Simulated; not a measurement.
# Cu2O4Ga2, r2SCAN +U: a self-consistent calculation at fixed positions

Program: an electronic-structure code (development build), plane waves with its own PAW datasets. The cell matches entry 1531589 of the Crystallography Open Database, at 0.975 times its volume per atom.

## Input

Lengths are in Å, energies in eV and positions fractional. Keys for the starting density, mixing and convergence are left out.

```yaml
crystal:
  lattice:
    - [2.98591519, 0.0, 0.0]
    - [-1.49295759, 2.58587593, 0.0]
    - [0.0, 0.0, 11.3455852]
  atoms:
    - { symbol: Cu, position: [0.3333, 0.6667, 0.25] }
    - { symbol: Cu, position: [0.6666, 0.3333, 0.75] }
    - { symbol: O, position: [0.3333, 0.6667, 0.0882] }
    - { symbol: O, position: [0.6666, 0.3333, 0.5882] }
    - { symbol: O, position: [0.3333, 0.6667, 0.4118] }
    - { symbol: O, position: [0.6667, 0.3334, 0.9118] }
    - { symbol: Ga, position: [0.0, 0.0, 0.0] }
    - { symbol: Ga, position: [0.0, 0.0, 0.5] }
kpoints:
  mp_grid: { grid: [7, 7, 2], shift: [0.0, 0.0, 0.0] }
magnetization:
  spin_polarized: true
scf:
  occupations: { method: fermi_dirac }
hamiltonian:
  pseudopotentials: { kind: paw }
  xc: r2scan
  hubbard:
    projectors: all-electron-ortho-atomic
    sites: [{ species: Cu, l: d, u_eff: 3.95 }]
basis:
  ecutwfc: 500
```

## Result

- Free energy: -23117.9816 eV per cell, -2889.7477 eV per atom (its zero depends on the PAW datasets)
- Energy extrapolated to zero smearing: -23117.9815 eV per cell
- Valence electrons: 88
- k-points at the start of the run: 50
- Spin: collinear, with every site's spin moment under 0.01 μB

Electrons near each atom are the smooth valence density's integral over a sphere (radii in Å: Cu 1.40, O 0.95, Ga 1.40). The spheres may overlap, only waves up to 11 Å⁻¹ are summed, and the values aren't ionic charges.

| Atom | Electrons |
|---|---|
| Cu 1 | 19.01 |
| Cu 2 | 19.01 |
| O 3 | 5.80 |
| O 4 | 5.80 |
| O 5 | 5.80 |
| O 6 | 5.80 |
| Ga 7 | 12.83 |
| Ga 8 | 12.83 |

Long-wave Fourier components of the smooth valence density, as the integral over the cell of the density times exp(-iG·r), in electrons:

| h k l | d, Å | Re | Im |
|---|---|---|---|
| 0 0 2 | 5.673 | -2.22 | 0.00 |
| 0 0 4 | 2.836 | 35.6 | 0.00 |
| 1 0 0 | 2.586 | -5.05 | -0.01 |
| 1 -1 0 | 2.586 | -5.05 | -0.01 |
| 0 1 0 | 2.586 | -5.04 | 0.00 |
| 1 0 1 | 2.521 | -30.3 | -0.01 |
| 1 0 -1 | 2.521 | 30.3 | 0.01 |
| 1 -1 1 | 2.521 | 30.3 | 0.01 |
| 1 -1 -1 | 2.521 | -30.3 | -0.01 |
| 0 1 1 | 2.521 | 30.3 | 0.00 |
| 0 1 -1 | 2.521 | -30.3 | 0.00 |
| 1 0 2 | 2.353 | 25.2 | 0.01 |
| 1 0 -2 | 2.353 | 25.2 | 0.00 |
| 1 -1 2 | 2.353 | 25.2 | 0.00 |

This state isn't known to be the ground state.
